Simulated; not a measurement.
# P3Nb3Fe3, PBE: a self-consistent calculation at fixed positions

Program: an electronic-structure code (development build), plane waves with its own PAW datasets. The cell is a known structure type with other elements put in, then strained and with its atoms displaced. It was generated, and needn't be a real material.

## Input

Lengths are in Å, energies in eV and positions fractional. Keys for the starting density, mixing and convergence are left out.

```yaml
crystal:
  lattice:
    - [3.401304, 5.818271, 0.050435]
    - [-3.334628, 5.779776, 0.063088]
    - [-0.006778, 0.035109, 3.539161]
  atoms:
    - { symbol: P, position: [0.016381, 0.994501, 0.522931] }
    - { symbol: Nb, position: [0.584448, 0.398807, 0.01199] }
    - { symbol: Nb, position: [0.384579, 0.989355, 0.983131] }
    - { symbol: Nb, position: [0.998212, 0.597132, 0.013096] }
    - { symbol: Fe, position: [0.275324, 0.722622, 0.467587] }
    - { symbol: Fe, position: [0.713541, 0.010887, 0.519952] }
    - { symbol: Fe, position: [0.981607, 0.288566, 0.547432] }
    - { symbol: P, position: [0.316163, 0.355064, 0.551053] }
    - { symbol: P, position: [0.654032, 0.679766, 0.445164] }
kpoints:
  mp_grid: { grid: [3, 3, 5], shift: [0.0, 0.0, 0.0] }
magnetization:
  spin_polarized: false
scf:
  occupations: { method: fermi_dirac, width: 0.0116 }
  lower_state_search: "off"
hamiltonian:
  pseudopotentials: { kind: paw }
  xc: pbe
basis:
  ecutwfc: 420
```

## Result

- Free energy: -29366.1596 eV per cell, -3262.9066 eV per atom (its zero depends on the PAW datasets)
- Energy extrapolated to zero smearing: -29366.1571 eV per cell
- Valence electrons: 102
- k-points at the start of the run: 23
- Spin: not polarised

Electrons near each atom are the smooth valence density's integral over a sphere (radii in Å: P 1.39, Nb 1.40, Fe 1.40). The spheres may overlap, only waves up to 11 Å⁻¹ are summed, and the values aren't ionic charges.

| Atom | Electrons |
|---|---|
| P 1 | 6.94 |
| Nb 2 | 11.19 |
| Nb 3 | 11.17 |
| Nb 4 | 11.21 |
| Fe 5 | 16.62 |
| Fe 6 | 16.09 |
| Fe 7 | 16.35 |
| P 8 | 4.95 |
| P 9 | 4.91 |

Long-wave Fourier components of the smooth valence density, as the integral over the cell of the density times exp(-iG·r), in electrons:

| h k l | d, Å | Re | Im |
|---|---|---|---|
| 1 0 0 | 5.854 | 2.46 | -0.85 |
| 1 1 0 | 5.798 | 4.83 | -0.55 |
| 0 1 0 | 5.795 | 1.74 | 0.30 |
| 0 0 1 | 3.539 | -19.7 | 2.60 |
| 2 1 0 | 3.369 | -19.4 | -14.2 |
| 1 -1 0 | 3.368 | -22.1 | 11.8 |
| 1 2 0 | 3.336 | -15.9 | 10.1 |
| 1 1 1 | 3.047 | -10.2 | -3.94 |
| 0 1 1 | 3.038 | -4.53 | 3.22 |
| 1 0 1 | 3.037 | -13.3 | 1.28 |
| 1 0 -1 | 3.020 | -8.64 | -4.97 |
| 0 1 -1 | 3.002 | -17.9 | -2.39 |
| 1 1 -1 | 2.994 | -13.7 | 2.54 |
| 2 0 0 | 2.927 | 0.61 | 1.36 |

This state isn't known to be the ground state. Spin polarisation was switched off, and a magnetic state may lie much lower.
